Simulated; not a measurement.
# Au2Rb2Se2, a composed functional: a self-consistent calculation at fixed positions

Program: an electronic-structure code (development build), plane waves with its own PAW datasets. The cell matches entry 8103428 of the Crystallography Open Database, at 0.977 times its volume per atom.

## Input

Lengths are in Å, energies in eV and positions fractional. Keys for the starting density, mixing and convergence are left out.

```yaml
crystal:
  lattice:
    - [3.364476, 4.133414, 0.0]
    - [3.364476, -4.133414, 0.0]
    - [0.0, 0.0, -6.691249]
  atoms:
    - { symbol: Au, position: [0.0, 0.0, 0.0] }
    - { symbol: Au, position: [0.0, 0.0, 0.5] }
    - { symbol: Rb, position: [0.369, 0.631, 0.75] }
    - { symbol: Rb, position: [0.631, 0.369, 0.25] }
    - { symbol: Se, position: [0.7933, 0.2067, 0.75] }
    - { symbol: Se, position: [0.2067, 0.7933, 0.25] }
kpoints:
  mp_grid: { grid: [4, 4, 3], shift: [0.5, 0.5, 0.0] }
magnetization:
  spin_polarized: false
scf:
  occupations: { method: methfessel_paxton, width: 0.0416 }
  lower_state_search: "off"
hamiltonian:
  pseudopotentials: { kind: paw }
  xc: { exchange: { b88: 0.87, rpbe: 0.13 }, correlation: vwn5 }
basis:
  ecutwfc: 420
```

## Result

- Free energy: -44247.1165 eV per cell, -7374.5194 eV per atom (its zero depends on the PAW datasets)
- Energy extrapolated to zero smearing: -44247.1165 eV per cell
- Valence electrons: 88
- k-points at the start of the run: 12
- Spin: not polarised

Electrons near each atom are the smooth valence density's integral over a sphere (radii in Å: Au 1.40, Rb 1.40, Se 1.40). The spheres may overlap, only waves up to 11 Å⁻¹ are summed, and the values aren't ionic charges.

| Atom | Electrons |
|---|---|
| Au 1 | 17.98 |
| Au 2 | 17.98 |
| Rb 3 | 7.48 |
| Rb 4 | 7.48 |
| Se 5 | 15.30 |
| Se 6 | 15.30 |

Long-wave Fourier components of the smooth valence density, as its integral over the cell times exp(-iG·r), in electrons:

| h k l | d, Å | Re | Im |
|---|---|---|---|
| 0 1 0 | 5.219 | 30.6 | 0.00 |
| 1 0 0 | 5.219 | 30.6 | 0.00 |
| 1 -1 0 | 4.133 | 6.01 | 0.00 |
| 0 1 1 | 4.115 | 16.5 | 0.00 |
| 0 1 -1 | 4.115 | -16.5 | 0.00 |
| 1 0 1 | 4.115 | -16.5 | 0.00 |
| 1 0 -1 | 4.115 | 16.5 | 0.00 |
| 1 -1 1 | 3.517 | -22.3 | 0.00 |
| 1 -1 -1 | 3.517 | 22.3 | 0.00 |
| 1 1 0 | 3.365 | 58.3 | 0.00 |
| 0 0 2 | 3.346 | -7.40 | 0.00 |
| 0 1 2 | 2.817 | 21.9 | 0.00 |
| 0 1 -2 | 2.817 | 21.9 | 0.00 |
| 1 0 2 | 2.817 | 21.9 | 0.00 |

This state isn't known to be the ground state.
